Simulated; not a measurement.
# N2Pr2, a composed functional: a self-consistent calculation at fixed positions

Program: an electronic-structure code (development build), plane waves with its own PAW datasets. The cell is strained, with displaced atoms. It was generated, and needn't be a real material.

## Input

Lengths are in Å, energies in eV and positions fractional. Keys for the starting density, mixing and convergence are left out.

```yaml
crystal:
  lattice:
    - [-2.520691, 5.08717, 2.492343]
    - [2.514824, -0.016683, 2.519843]
    - [2.515388, 2.549556, -0.017247]
  atoms:
    - { symbol: "N", position: [0.985377, 0.019636, 0.997139] }
    - { symbol: "N", position: [0.516062, 0.546993, 0.941806] }
    - { symbol: Pr, position: [0.259997, 0.716678, 0.500728] }
    - { symbol: Pr, position: [0.762718, 0.271956, 0.469209] }
kpoints:
  mp_grid: { grid: [3, 6, 6], shift: [0.5, 0.5, 0.0] }
magnetization:
  spin_polarized: false
scf:
  occupations: { method: methfessel_paxton, width: 0.0796 }
  lower_state_search: "off"
hamiltonian:
  pseudopotentials: { kind: paw }
  xc:
    exchange: { pbe: { weight: 1.0, kappa: 1.15, mu: 0.1872 } }
    correlation: pbe
basis:
  ecutwfc: 420
```

## Result

- Free energy: -14579.3136 eV per cell, -3644.8284 eV per atom (its zero depends on the PAW datasets)
- Energy extrapolated to zero smearing: -14579.3168 eV per cell
- Valence electrons: 36
- k-points at the start of the run: 54
- Spin: not polarised

Electrons near each atom are the smooth valence density's integral over a sphere (radii in Å: N 1.02, Pr 1.40). The spheres may overlap, only waves up to 11 Å⁻¹ are summed, and the values aren't ionic charges.

| Atom | Electrons |
|---|---|
| N 1 | 4.77 |
| N 2 | 4.75 |
| Pr 3 | 10.50 |
| Pr 4 | 10.56 |

Long-wave Fourier components of the smooth valence density, as its integral over the cell times exp(-iG·r), in electrons:

| h k l | d, Å | Re | Im |
|---|---|---|---|
| 1 0 0 | 5.822 | 0.18 | 0.89 |
| 1 0 1 | 3.079 | 1.15 | -0.53 |
| 0 1 0 | 3.053 | -1.85 | 0.53 |
| 0 1 1 | 3.034 | 0.82 | -0.51 |
| 0 0 1 | 2.933 | -4.11 | 0.27 |
| 1 -1 0 | 2.932 | -3.92 | 2.53 |
| 2 0 0 | 2.911 | -3.93 | 1.46 |
| 1 1 1 | 2.907 | -3.85 | -0.77 |
| 2 0 1 | 2.551 | 14.2 | 0.69 |
| 1 1 0 | 2.521 | 13.7 | -1.52 |
| 1 -1 -1 | 2.517 | 13.8 | -1.55 |
| 2 -1 0 | 2.329 | 0.99 | 0.38 |
| 1 0 -1 | 2.319 | -0.47 | 1.51 |
| 2 1 1 | 2.312 | -0.62 | 0.56 |

This state isn't known to be the ground state.
